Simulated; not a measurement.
# ZnBr2, a composed functional: a self-consistent calculation at fixed positions

Program: an electronic-structure code (development build), plane waves with its own PAW datasets. The cell is a known structure type with other elements put in, then strained and with its atoms displaced. It was generated, and needn't be a real material.

## Input

Lengths are in Å, energies in eV and positions fractional. Keys for the starting density, mixing and convergence are left out.

```yaml
crystal:
  lattice:
    - [1.870532, 3.237147, -3.3e-05]
    - [-1.887004, 3.246657, 0.004682]
    - [-0.001937, -2.157036, 5.787366]
  atoms:
    - { symbol: Zn, position: [0.99599, 0.997064, 0.998003] }
    - { symbol: Br, position: [0.26129, 0.22761, 0.750234] }
    - { symbol: Br, position: [0.739536, 0.757368, 0.250703] }
kpoints:
  mp_grid: { grid: [4, 4, 2], shift: [0, 0, 0] }
magnetization:
  spin_polarized: false
scf:
  occupations: { method: methfessel_paxton, width: 0.0372 }
hamiltonian:
  pseudopotentials: { kind: paw }
  xc:
    exchange: pbe
    correlation: pbe
    exx: { coeff: 0.187, omega: 0.332 }
basis:
  ecutwfc: 420
```

## Result

The hybrid ran on the mesh above. Its free energy and density were then corrected to a 6×6×3 mesh, by adding the change that a PBE run showed between the two meshes.

- Free energy: -8890.5578 eV per cell, -2963.5193 eV per atom (its zero depends on the PAW datasets)
- Valence electrons: 26
- k-points at the start of the run: 20
- Spin: not polarised

Electrons near each atom are the smooth valence density's integral over a sphere (radii in Å: Zn 1.40, Br 1.40). The spheres may overlap, only waves up to 11 Å⁻¹ are summed, and the values aren't ionic charges.

| Atom | Electrons |
|---|---|
| Zn 1 | 11.12 |
| Br 2 | 6.16 |
| Br 3 | 6.15 |

Long-wave Fourier components of the smooth valence density, as its integral over the cell times exp(-iG·r), in electrons:

| h k l | d, Å | Re | Im |
|---|---|---|---|
| 0 0 1 | 5.789 | 10.6 | 0.13 |
| 0 1 0 | 3.204 | 9.24 | 0.19 |
| 1 0 0 | 3.188 | 8.19 | 0.22 |
| 1 1 -1 | 3.186 | 8.47 | 0.26 |
| 0 1 -1 | 3.048 | 2.59 | -0.25 |
| 1 0 -1 | 3.040 | 2.56 | 0.11 |
| 1 1 0 | 3.038 | 2.56 | 0.11 |
| 0 0 2 | 2.894 | 2.94 | 0.24 |
| 0 1 1 | 2.610 | 11.9 | 0.43 |
| 1 0 1 | 2.597 | 11.9 | 0.27 |
| 1 1 -2 | 2.596 | 11.9 | 0.35 |
| 0 1 -2 | 2.373 | 6.93 | -0.07 |
| 1 0 -2 | 2.373 | 7.46 | 0.00 |
| 1 1 1 | 2.372 | 7.31 | 0.41 |

This state isn't known to be the ground state.
